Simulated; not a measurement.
# Tb2Ge2, PBE: a self-consistent calculation at fixed positions

Program: an electronic-structure code (development build), plane waves with its own PAW datasets. The cell is a known structure type with other elements put in, at an estimated volume. It was generated, and needn't be a real material.

## Input

Lengths are in Å, energies in eV and positions fractional. Keys for the starting density, mixing and convergence are left out.

```yaml
crystal:
  lattice:
    - [0.0, 2.96938669, 2.96938669]
    - [2.96938669, 0.0, 2.96938669]
    - [5.93877339, 5.93877339, 0.0]
  atoms:
    - { symbol: Tb, position: [0.0, 0.0, 0.0], spin: 6.0 }
    - { symbol: Tb, position: [0.0, 0.0, 0.5], spin: 6.0 }
    - { symbol: Ge, position: [0.5, 0.5, 0.25] }
    - { symbol: Ge, position: [0.5, 0.5, 0.75] }
kpoints:
  mp_grid: { grid: [5, 5, 3], shift: [0.0, 0.0, 0.0] }
magnetization:
  spin_polarized: true
scf:
  occupations: { method: gaussian, width: 0.2834 }
hamiltonian:
  pseudopotentials: { kind: paw }
  xc: pbe
basis:
  ecutwfc: 420
```

## Result

- Free energy: -28480.0737 eV per cell, -7120.0184 eV per atom (its zero depends on the PAW datasets)
- Energy extrapolated to zero smearing: -28479.8312 eV per cell
- Valence electrons: 66
- k-points at the start of the run: 38 (the crystal's symmetry wasn't imposed)
- Spin: collinear
- Total spin moment of the cell: about 12.1 μB

Electrons near each atom are the smooth valence density's integral over a sphere (radii in Å: Tb 1.40, Ge 1.40). The spheres may overlap, only waves up to 11 Å⁻¹ are summed, and the values aren't ionic charges. The spin moments are the program's own, from other spheres that don't overlap.

| Atom | Electrons | Spin moment, μB |
|---|---|---|
| Tb 1 | 16.70 | 5.96 |
| Tb 2 | 16.70 | 5.96 |
| Ge 3 | 13.06 | -0.03 |
| Ge 4 | 13.06 | -0.03 |

Long-wave Fourier components of the smooth valence density, as the integral over the cell of the density times exp(-iG·r), in electrons:

| h k l | d, Å | Re | Im |
|---|---|---|---|
| 0 0 2 | 3.429 | 4.37 | 0.00 |
| 1 1 2 | 3.429 | 4.38 | 0.00 |
| 0 1 0 | 3.429 | 4.38 | 0.00 |
| 1 0 0 | 3.429 | 4.38 | 0.00 |
| 0 1 2 | 2.969 | 41.9 | 0.00 |
| 1 0 2 | 2.969 | 41.9 | 0.00 |
| 1 1 0 | 2.969 | 41.9 | 0.00 |
| 1 1 4 | 2.100 | 31.3 | 0.00 |
| 0 1 -2 | 2.100 | 31.3 | 0.00 |
| 1 0 -2 | 2.100 | 31.3 | 0.00 |
| 1 2 2 | 2.100 | 31.3 | 0.00 |
| 1 -1 0 | 2.100 | 31.3 | 0.00 |
| 2 1 2 | 2.100 | 31.3 | 0.00 |
| 0 1 4 | 1.791 | -0.21 | 0.00 |

This state isn't known to be the ground state. An open f shell has many self-consistent states, and a run often ends in a higher one.
